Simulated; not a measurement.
# SnTl2As2Se6, r2SCAN: a self-consistent calculation at fixed positions

Program: an electronic-structure code (development build), plane waves with its own PAW datasets. The cell is a known structure type with other elements put in, at an estimated volume, with no exact symmetry. It was generated, and needn't be a real material.

## Input

Lengths are in Å, energies in eV and positions fractional. Keys for the starting density, mixing and convergence are left out.

```yaml
crystal:
  lattice:
    - [6.978143, 0.03285489, -0.01788289]
    - [-3.4606185, 5.99954543, 0.01633042]
    - [-0.01917831, 0.00915023, 7.51073725]
  atoms:
    - { symbol: Sn, position: [0.00059, 0.024803, 0.972023] }
    - { symbol: Tl, position: [0.362772, 0.677066, 0.408842] }
    - { symbol: Tl, position: [0.678111, 0.327301, 0.606134] }
    - { symbol: As, position: [0.347381, 0.645171, 0.910973] }
    - { symbol: As, position: [0.619793, 0.297217, 0.059212] }
    - { symbol: Se, position: [0.248756, 0.363452, 0.784914] }
    - { symbol: Se, position: [0.668383, 0.85176, 0.748705] }
    - { symbol: Se, position: [0.114511, 0.793653, 0.75122] }
    - { symbol: Se, position: [0.790767, 0.65081, 0.168641] }
    - { symbol: Se, position: [0.299385, 0.123599, 0.233014] }
    - { symbol: Se, position: [0.89481, 0.209216, 0.2083] }
kpoints:
  mp_grid: { grid: [3, 3, 3], shift: [0.5, 0.0, 0.0] }
magnetization:
  spin_polarized: false
scf:
  occupations: { method: gaussian, width: 0.1419 }
  lower_state_search: "off"
hamiltonian:
  pseudopotentials: { kind: paw }
  xc: r2scan
basis:
  ecutwfc: 500
```

## Result

- Free energy: -71554.7947 eV per cell, -6504.9813 eV per atom (its zero depends on the PAW datasets)
- Energy extrapolated to zero smearing: -71554.7947 eV per cell
- Valence electrons: 166
- k-points at the start of the run: 14
- Spin: not polarised

Electrons near each atom are the smooth valence density's integral over a sphere (radii in Å: Sn 1.40, Tl 1.40, As 1.40, Se 1.40). The spheres may overlap, only waves up to 11 Å⁻¹ are summed, and the values aren't ionic charges.

| Atom | Electrons |
|---|---|
| Sn 1 | 12.34 |
| Tl 2 | 11.12 |
| Tl 3 | 11.11 |
| As 4 | 14.59 |
| As 5 | 14.09 |
| Se 6 | 15.62 |
| Se 7 | 15.13 |
| Se 8 | 14.96 |
| Se 9 | 15.11 |
| Se 10 | 15.05 |
| Se 11 | 15.02 |

Long-wave Fourier components of the smooth valence density, as its integral over the cell times exp(-iG·r), in electrons:

| h k l | d, Å | Re | Im |
|---|---|---|---|
| 0 0 1 | 7.511 | 34.3 | 7.43 |
| 1 0 0 | 6.061 | -2.75 | -2.58 |
| 0 1 0 | 6.016 | -1.56 | -1.54 |
| 1 -1 0 | 6.011 | 11.6 | 2.60 |
| 1 0 -1 | 4.724 | -7.00 | 6.00 |
| 1 0 1 | 4.709 | 24.8 | -0.70 |
| 1 -1 -1 | 4.706 | 34.2 | -2.97 |
| 0 1 1 | 4.701 | -21.5 | -10.3 |
| 0 1 -1 | 4.690 | 29.2 | -1.99 |
| 1 -1 1 | 4.680 | -3.17 | 0.04 |
| 0 0 2 | 3.755 | -37.4 | -8.87 |
| 1 1 0 | 3.491 | 21.7 | 0.98 |
| 2 -1 0 | 3.489 | 18.5 | -7.71 |
| 1 -2 0 | 3.463 | 20.7 | -4.51 |

This state isn't known to be the ground state.
